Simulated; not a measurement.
# As2Mo2O8, a composed functional: a self-consistent calculation at fixed positions

Program: an electronic-structure code (development build), plane waves with its own PAW datasets. The cell is a known structure type with other elements put in, then strained and with its atoms displaced. It was generated, and needn't be a real material.

## Input

Lengths are in Å, energies in eV and positions fractional. Keys for the starting density, mixing and convergence are left out.

```yaml
crystal:
  lattice:
    - [4.419647, -0.007092, -0.021895]
    - [-0.010245, 6.344825, -0.00313]
    - [-0.32714, -0.001908, 4.881477]
  atoms:
    - { symbol: As, position: [0.710785, 0.252559, 0.111419] }
    - { symbol: As, position: [0.31085, 0.755372, 0.903138] }
    - { symbol: Mo, position: [0.229888, 0.252153, 0.659187] }
    - { symbol: Mo, position: [0.797356, 0.749225, 0.316725] }
    - { symbol: O, position: [0.840954, 0.240867, 0.823641] }
    - { symbol: O, position: [0.169335, 0.751152, 0.172271] }
    - { symbol: O, position: [0.388741, 0.236636, 0.05514] }
    - { symbol: O, position: [0.62786, 0.730953, 0.958289] }
    - { symbol: O, position: [0.805101, 0.054924, 0.293653] }
    - { symbol: O, position: [0.197566, 0.556419, 0.733306] }
    - { symbol: O, position: [0.1749, 0.934167, 0.720052] }
    - { symbol: O, position: [0.808464, 0.433175, 0.289534] }
kpoints:
  mp_grid: { grid: [4, 3, 4], shift: [0.0, 0.5, 0.0] }
magnetization:
  spin_polarized: false
scf:
  occupations: { method: gaussian, width: 0.0105 }
  lower_state_search: "off"
hamiltonian:
  pseudopotentials: { kind: paw }
  xc: { exchange: { slater: 0.57, pbe: 0.43 }, correlation: lyp }
basis:
  ecutwfc: 420
```

## Result

- Free energy: -23736.6082 eV per cell, -1978.0507 eV per atom (its zero depends on the PAW datasets)
- Energy extrapolated to zero smearing: -23736.6077 eV per cell
- Valence electrons: 106
- k-points at the start of the run: 26
- Spin: not polarised

Electrons near each atom are the smooth valence density's integral over a sphere (radii in Å: As 1.40, Mo 1.40, O 0.95). The spheres may overlap, only waves up to 11 Å⁻¹ are summed, and the values aren't ionic charges.

| Atom | Electrons |
|---|---|
| As 1 | 20.16 |
| As 2 | 20.31 |
| Mo 3 | 12.88 |
| Mo 4 | 13.42 |
| O 5 | 5.99 |
| O 6 | 6.18 |
| O 7 | 6.26 |
| O 8 | 6.37 |
| O 9 | 5.98 |
| O 10 | 5.99 |
| O 11 | 6.00 |
| O 12 | 6.14 |

Long-wave Fourier components of the smooth valence density, as its integral over the cell times exp(-iG·r), in electrons:

| h k l | d, Å | Re | Im |
|---|---|---|---|
| 0 1 0 | 6.345 | 0.22 | -0.03 |
| 0 0 1 | 4.880 | 20.3 | -1.73 |
| 1 0 0 | 4.408 | 2.56 | 0.56 |
| 0 1 -1 | 3.870 | -1.81 | 2.58 |
| 0 1 1 | 3.866 | 1.19 | 2.38 |
| 1 -1 0 | 3.626 | -11.1 | -0.78 |
| 1 1 0 | 3.615 | 12.4 | 0.00 |
| 1 0 -1 | 3.395 | -47.6 | 1.10 |
| 0 2 0 | 3.172 | -41.2 | -0.31 |
| 1 0 1 | 3.160 | 21.0 | -0.60 |
| 1 -1 -1 | 2.995 | -7.64 | -0.83 |
| 1 1 -1 | 2.991 | 8.40 | -2.23 |
| 1 -1 1 | 2.832 | -27.6 | 1.73 |
| 1 1 1 | 2.825 | 26.4 | -1.80 |

This state isn't known to be the ground state.
